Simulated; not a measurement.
# Zr2Cl2Si2, PBE: a self-consistent calculation at fixed positions

Program: an electronic-structure code (development build), plane waves with its own PAW datasets. The cell is a known structure type with other elements put in, then strained and with its atoms displaced. It was generated, and needn't be a real material.

## Input

Lengths are in Å, energies in eV and positions fractional. Keys for the starting density, mixing and convergence are left out.

```yaml
crystal:
  lattice:
    - [4.107047, 0.016739, -0.044194]
    - [0.016739, 4.085765, 0.034356]
    - [-0.099562, 0.077399, 9.470623]
  atoms:
    - { symbol: Zr, position: [0.926238, 0.464596, 0.247465] }
    - { symbol: Zr, position: [0.451628, 0.965192, 0.70545] }
    - { symbol: Cl, position: [0.979774, 0.471184, 0.620534] }
    - { symbol: Cl, position: [0.53122, 0.995754, 0.368107] }
    - { symbol: Si, position: [0.937608, 0.965538, 0.999929] }
    - { symbol: Si, position: [0.450169, 0.468575, 0.975038] }
kpoints:
  mp_grid: { grid: [5, 5, 2], shift: [0.0, 0.5, 0.0] }
magnetization:
  spin_polarized: false
scf:
  occupations: { method: fermi_dirac }
  lower_state_search: "off"
hamiltonian:
  pseudopotentials: { kind: paw }
  xc: pbe
basis:
  ecutwfc: 420
```

## Result

- Free energy: -11799.0778 eV per cell, -1966.5130 eV per atom (its zero depends on the PAW datasets)
- Energy extrapolated to zero smearing: -11798.9589 eV per cell
- Valence electrons: 46
- k-points at the start of the run: 26
- Spin: not polarised

Electrons near each atom are the smooth valence density's integral over a sphere (radii in Å: Zr 1.40, Cl 1.28, Si 1.40). The spheres may overlap, only waves up to 11 Å⁻¹ are summed, and the values aren't ionic charges.

| Atom | Electrons |
|---|---|
| Zr 1 | 9.72 |
| Zr 2 | 9.68 |
| Cl 3 | 6.17 |
| Cl 4 | 6.17 |
| Si 5 | 2.89 |
| Si 6 | 2.87 |

Long-wave Fourier components of the smooth valence density, as its integral over the cell times exp(-iG·r), in electrons:

| h k l | d, Å | Re | Im |
|---|---|---|---|
| 0 0 1 | 9.468 | -4.84 | -0.20 |
| 0 0 2 | 4.734 | -11.4 | -4.14 |
| 1 0 0 | 4.106 | -0.47 | 2.91 |
| 0 1 0 | 4.085 | 0.08 | -0.74 |
| 1 0 -1 | 3.797 | -4.04 | 6.95 |
| 0 1 1 | 3.774 | -4.37 | 7.40 |
| 1 0 1 | 3.738 | 7.47 | -7.29 |
| 0 1 -1 | 3.728 | 0.53 | -7.15 |
| 0 0 3 | 3.156 | 11.4 | 3.01 |
| 1 0 -2 | 3.135 | 1.11 | 3.73 |
| 0 1 2 | 3.119 | 0.35 | 4.31 |
| 1 0 2 | 3.070 | -0.96 | -5.76 |
| 0 1 -2 | 3.068 | 0.43 | -3.81 |
| 1 1 0 | 2.908 | -14.1 | -5.87 |

This state isn't known to be the ground state.
